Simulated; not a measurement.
# Tl4Na3, r2SCAN: a self-consistent calculation at fixed positions

Program: an electronic-structure code (development build), plane waves with its own PAW datasets. The cell is a crystal's, with a point defect. It was generated, and needn't be a real material.

## Input

Lengths are in Å, energies in eV and positions fractional. Keys for the starting density, mixing and convergence are left out.

```yaml
crystal:
  lattice:
    - [-7.366728, 3.705333, 3.706579]
    - [3.674377, -0.014218, 3.702823]
    - [3.677477, 3.710877, -0.017318]
  atoms:
    - { symbol: Tl, position: [0.255793, 0.744479, 0.798981] }
    - { symbol: Tl, position: [0.772213, 0.306199, 0.221531] }
    - { symbol: Tl, position: [0.357531, 0.15377, 0.076397] }
    - { symbol: Tl, position: [0.850844, 0.579857, 0.653075] }
    - { symbol: Na, position: [0.997434, 0.010772, 0.981118] }
    - { symbol: Na, position: [0.488577, 0.512602, 0.515706] }
    - { symbol: Na, position: [0.654657, 0.877172, 0.874807] }
kpoints:
  mp_grid: { grid: [2, 4, 4], shift: [0.0, 0.5, 0.0] }
magnetization:
  spin_polarized: false
scf:
  occupations: { method: fermi_dirac }
  lower_state_search: "off"
hamiltonian:
  pseudopotentials: { kind: paw }
  xc: r2scan
basis:
  ecutwfc: 500
```

## Result

- Free energy: -50300.5429 eV per cell, -7185.7918 eV per atom (its zero depends on the PAW datasets)
- Energy extrapolated to zero smearing: -50300.5128 eV per cell
- Valence electrons: 79
- k-points at the start of the run: 16
- Spin: not polarised

Electrons near each atom are the smooth valence density's integral over a sphere (radii in Å: Tl 1.40, Na 1.40). The spheres may overlap, only waves up to 11 Å⁻¹ are summed, and the values aren't ionic charges.

| Atom | Electrons |
|---|---|
| Tl 1 | 11.27 |
| Tl 2 | 11.34 |
| Tl 3 | 11.32 |
| Tl 4 | 11.36 |
| Na 5 | 8.24 |
| Na 6 | 8.27 |
| Na 7 | 8.29 |

Long-wave Fourier components of the smooth valence density, as its integral over the cell times exp(-iG·r), in electrons:

| h k l | d, Å | Re | Im |
|---|---|---|---|
| 1 0 0 | 8.538 | -3.93 | 6.72 |
| 0 0 1 | 4.481 | 12.9 | 10.1 |
| 0 1 0 | 4.474 | -1.19 | 2.64 |
| 1 -1 -1 | 4.437 | 4.10 | 1.50 |
| 1 0 -1 | 4.284 | -0.51 | -9.73 |
| 1 -1 0 | 4.279 | -0.86 | -10.4 |
| 2 0 0 | 4.269 | -10.9 | 15.5 |
| 0 1 1 | 4.258 | -1.14 | -7.88 |
| 1 0 1 | 3.713 | 7.38 | -3.58 |
| 1 1 0 | 3.708 | 7.06 | -5.94 |
| 2 -1 -1 | 3.680 | 7.17 | 3.01 |
| 2 0 -1 | 3.398 | -8.98 | -0.83 |
| 2 -1 0 | 3.396 | -6.34 | -6.18 |
| 1 1 1 | 3.391 | -5.66 | -2.46 |

This state isn't known to be the ground state.
